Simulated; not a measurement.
# Ru4Hf4, r2SCAN: a self-consistent calculation at fixed positions

Program: an electronic-structure code (development build), plane waves with its own PAW datasets. The cell is strained, with displaced atoms. It was generated, and needn't be a real material.

## Input

Lengths are in Å, energies in eV and positions fractional. Keys for the starting density, mixing and convergence are left out.

```yaml
crystal:
  lattice:
    - [3.235052, 0.056704, -3.153683]
    - [0.070736, 6.618681, -0.042673]
    - [3.309157, 0.014032, 3.227788]
  atoms:
    - { symbol: Ru, position: [0.025291, 0.282038, 0.520299] }
    - { symbol: Ru, position: [0.024952, 0.756293, 0.495653] }
    - { symbol: Ru, position: [0.48631, 0.252854, 0.013696] }
    - { symbol: Ru, position: [0.496319, 0.748955, 0.015008] }
    - { symbol: Hf, position: [0.004225, 0.001274, 0.056862] }
    - { symbol: Hf, position: [0.026542, 0.539967, 0.025621] }
    - { symbol: Hf, position: [0.47676, 0.986749, 0.478068] }
    - { symbol: Hf, position: [0.477642, 0.473795, 0.48752] }
kpoints:
  mp_grid: { grid: [4, 3, 4], shift: [0.0, 0.5, 0.0] }
magnetization:
  spin_polarized: false
scf:
  occupations: { method: fermi_dirac }
  lower_state_search: "off"
hamiltonian:
  pseudopotentials: { kind: paw }
  xc: r2scan
basis:
  ecutwfc: 500
```

## Result

- Free energy: -86499.9259 eV per cell, -10812.4907 eV per atom (its zero depends on the PAW datasets)
- Energy extrapolated to zero smearing: -86499.8998 eV per cell
- Valence electrons: 168
- k-points at the start of the run: 26
- Spin: not polarised

Electrons near each atom are the smooth valence density's integral over a sphere (radii in Å: Ru 1.40, Hf 1.40). The spheres may overlap, only waves up to 11 Å⁻¹ are summed, and the values aren't ionic charges.

| Atom | Electrons |
|---|---|
| Ru 1 | 15.33 |
| Ru 2 | 15.43 |
| Ru 3 | 15.26 |
| Ru 4 | 15.38 |
| Hf 5 | 24.13 |
| Hf 6 | 24.23 |
| Hf 7 | 24.15 |
| Hf 8 | 24.28 |

Long-wave Fourier components of the smooth valence density, as its integral over the cell times exp(-iG·r), in electrons:

| h k l | d, Å | Re | Im |
|---|---|---|---|
| 0 1 0 | 6.617 | -1.70 | 4.03 |
| 0 0 1 | 4.621 | -1.36 | -16.7 |
| 1 0 0 | 4.515 | -0.14 | -15.7 |
| 0 1 1 | 3.799 | 3.71 | 0.69 |
| 0 1 -1 | 3.779 | -1.47 | 11.3 |
| 1 1 0 | 3.773 | -0.97 | 9.33 |
| 1 -1 0 | 3.688 | -0.73 | -3.59 |
| 0 2 0 | 3.308 | 29.1 | 5.12 |
| 1 0 1 | 3.271 | 28.6 | 1.43 |
| 1 0 -1 | 3.190 | 30.8 | 6.32 |
| 1 1 1 | 2.958 | 4.04 | 1.60 |
| 1 -1 1 | 2.907 | -0.61 | -2.49 |
| 1 1 -1 | 2.889 | -0.20 | 7.35 |
| 1 -1 -1 | 2.858 | 3.18 | 2.11 |

This state isn't known to be the ground state.
